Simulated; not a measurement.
# Be8B2Cr, r2SCAN: a self-consistent calculation at fixed positions

Program: an electronic-structure code (development build), plane waves with its own PAW datasets. The cell is a crystal's, with a point defect. It was generated, and needn't be a real material.

## Input

Lengths are in Å, energies in eV and positions fractional. Keys for the starting density, mixing and convergence are left out.

```yaml
crystal:
  lattice:
    - [3.474836, 0.047216, 0.011692]
    - [0.047216, 3.403865, 0.00481]
    - [0.024466, 0.010065, 7.326815]
  atoms:
    - { symbol: Be, position: [0.968866, 0.999799, 0.993489] }
    - { symbol: Be, position: [0.489067, 0.506273, 0.981386] }
    - { symbol: Be, position: [0.970288, 0.509703, 0.486696] }
    - { symbol: Be, position: [0.443561, 0.971782, 0.514747] }
    - { symbol: B, position: [0.993224, 0.520176, 0.171922] }
    - { symbol: B, position: [0.578919, 0.936656, 0.826476] }
    - { symbol: Be, position: [0.002288, 0.02795, 0.311998] }
    - { symbol: Be, position: [0.491709, 0.513271, 0.302447] }
    - { symbol: Be, position: [0.462131, 0.539865, 0.693783] }
    - { symbol: Be, position: [0.985038, 0.964694, 0.680158] }
    - { symbol: Cr, position: [0.497799, 0.973191, 0.103508], spin: 3.0 }
kpoints:
  mp_grid: { grid: [5, 5, 3], shift: [0.0, 0.5, 0.0] }
magnetization:
  spin_polarized: true
scf:
  occupations: { method: methfessel_paxton, width: 0.1817 }
hamiltonian:
  pseudopotentials: { kind: paw }
  xc: r2scan
basis:
  ecutwfc: 500
```

## Result

- Free energy: -4436.9175 eV per cell, -403.3561 eV per atom (its zero depends on the PAW datasets)
- Energy extrapolated to zero smearing: -4436.9189 eV per cell
- Valence electrons: 36
- k-points at the start of the run: 38
- Spin: collinear
- Total spin moment of the cell: about 0.1 μB

Electrons near each atom are the smooth valence density's integral over a sphere (radii in Å: Be 1.31, B 1.15, Cr 1.40). The spheres may overlap, only waves up to 11 Å⁻¹ are summed, and the values aren't ionic charges. The spin moments are the program's own, from other spheres that don't overlap.

| Atom | Electrons | Spin moment, μB |
|---|---|---|
| Be 1 | 3.42 | -0.01 |
| Be 2 | 3.38 | 0.01 |
| Be 3 | 2.34 | 0.00 |
| Be 4 | 2.37 | 0.00 |
| B 5 | 3.02 | 0.00 |
| B 6 | 3.31 | 0.00 |
| Be 7 | 2.67 | -0.01 |
| Be 8 | 2.70 | 0.00 |
| Be 9 | 2.58 | 0.00 |
| Be 10 | 2.55 | 0.00 |
| Cr 11 | 14.82 | 0.10 |

Long-wave Fourier components of the smooth valence density, as its integral over the cell times exp(-iG·r), in electrons:

| h k l | d, Å | Re | Im |
|---|---|---|---|
| 0 0 1 | 7.327 | 10.4 | -7.60 |
| 0 0 2 | 3.663 | 1.80 | -10.2 |
| 1 0 0 | 3.474 | -10.2 | 0.60 |
| 0 1 0 | 3.403 | 10.1 | 3.30 |
| 1 0 1 | 3.147 | -8.62 | 3.82 |
| 1 0 -1 | 3.131 | -7.30 | -2.68 |
| 0 1 1 | 3.089 | 7.78 | -1.76 |
| 0 1 -1 | 3.083 | 7.36 | 4.67 |
| 1 0 2 | 2.529 | -2.83 | 6.11 |
| 1 0 -2 | 2.512 | -1.63 | -6.77 |
| 0 1 2 | 2.497 | 3.65 | -6.39 |
| 0 1 -2 | 2.490 | 1.02 | 6.50 |
| 1 1 0 | 2.465 | -8.54 | -1.49 |
| 0 0 3 | 2.442 | -3.69 | -7.40 |

This state isn't known to be the ground state.
